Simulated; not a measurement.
# K2Sn2As2, r2SCAN: a self-consistent calculation at fixed positions

Program: an electronic-structure code (development build), plane waves with its own PAW datasets. The cell is strained, with displaced atoms. It was generated, and needn't be a real material.

## Input

Lengths are in Å, energies in eV and positions fractional. Keys for the starting density, mixing and convergence are left out.

```yaml
crystal:
  lattice:
    - [4.128409, 0.012864, -0.025295]
    - [-2.053064, 3.606883, -0.005873]
    - [-0.079031, -0.066815, 12.969124]
  atoms:
    - { symbol: K, position: [0.338191, 0.655328, 0.022152] }
    - { symbol: K, position: [0.64369, 0.290602, 0.511483] }
    - { symbol: Sn, position: [0.015486, 0.036959, 0.290265] }
    - { symbol: Sn, position: [0.955161, 0.97907, 0.777221] }
    - { symbol: As, position: [0.338495, 0.62237, 0.661202] }
    - { symbol: As, position: [0.706252, 0.355768, 0.184931] }
kpoints:
  mp_grid: { grid: [5, 5, 2], shift: [0.0, 0.5, 0.5] }
magnetization:
  spin_polarized: false
scf:
  occupations: { method: fermi_dirac, width: 0.1203 }
  lower_state_search: "off"
hamiltonian:
  pseudopotentials: { kind: paw }
  xc: r2scan
basis:
  ecutwfc: 500
```

## Result

- Free energy: -24893.9427 eV per cell, -4148.9905 eV per atom (its zero depends on the PAW datasets)
- Energy extrapolated to zero smearing: -24893.9417 eV per cell
- Valence electrons: 76
- k-points at the start of the run: 25
- Spin: not polarised

Electrons near each atom are the smooth valence density's integral over a sphere (radii in Å: K 1.40, Sn 1.40, As 1.40). The spheres may overlap, only waves up to 11 Å⁻¹ are summed, and the values aren't ionic charges.

| Atom | Electrons |
|---|---|
| K 1 | 7.85 |
| K 2 | 7.88 |
| Sn 3 | 12.19 |
| Sn 4 | 12.12 |
| As 5 | 14.05 |
| As 6 | 14.09 |

Long-wave Fourier components of the smooth valence density, as the integral over the cell of the density times exp(-iG·r), in electrons:

| h k l | d, Å | Re | Im |
|---|---|---|---|
| 0 0 1 | 12.968 | -3.10 | -1.34 |
| 0 0 2 | 6.484 | -22.6 | -15.5 |
| 0 0 3 | 4.323 | 2.25 | 2.59 |
| 0 1 0 | 3.613 | -1.33 | -2.80 |
| 1 0 0 | 3.594 | 2.71 | 2.54 |
| 1 -1 0 | 3.575 | 3.65 | 5.14 |
| 0 1 -1 | 3.490 | 15.9 | 3.19 |
| 1 0 -1 | 3.477 | -11.8 | 2.88 |
| 0 1 1 | 3.471 | -17.6 | 3.50 |
| 1 -1 -1 | 3.451 | 15.5 | -3.93 |
| 1 0 1 | 3.450 | 15.0 | -1.49 |
| 1 -1 1 | 3.442 | -17.4 | 4.47 |
| 0 0 4 | 3.242 | 13.5 | 1.67 |
| 0 1 -2 | 3.170 | -13.2 | -17.3 |

This state isn't known to be the ground state.
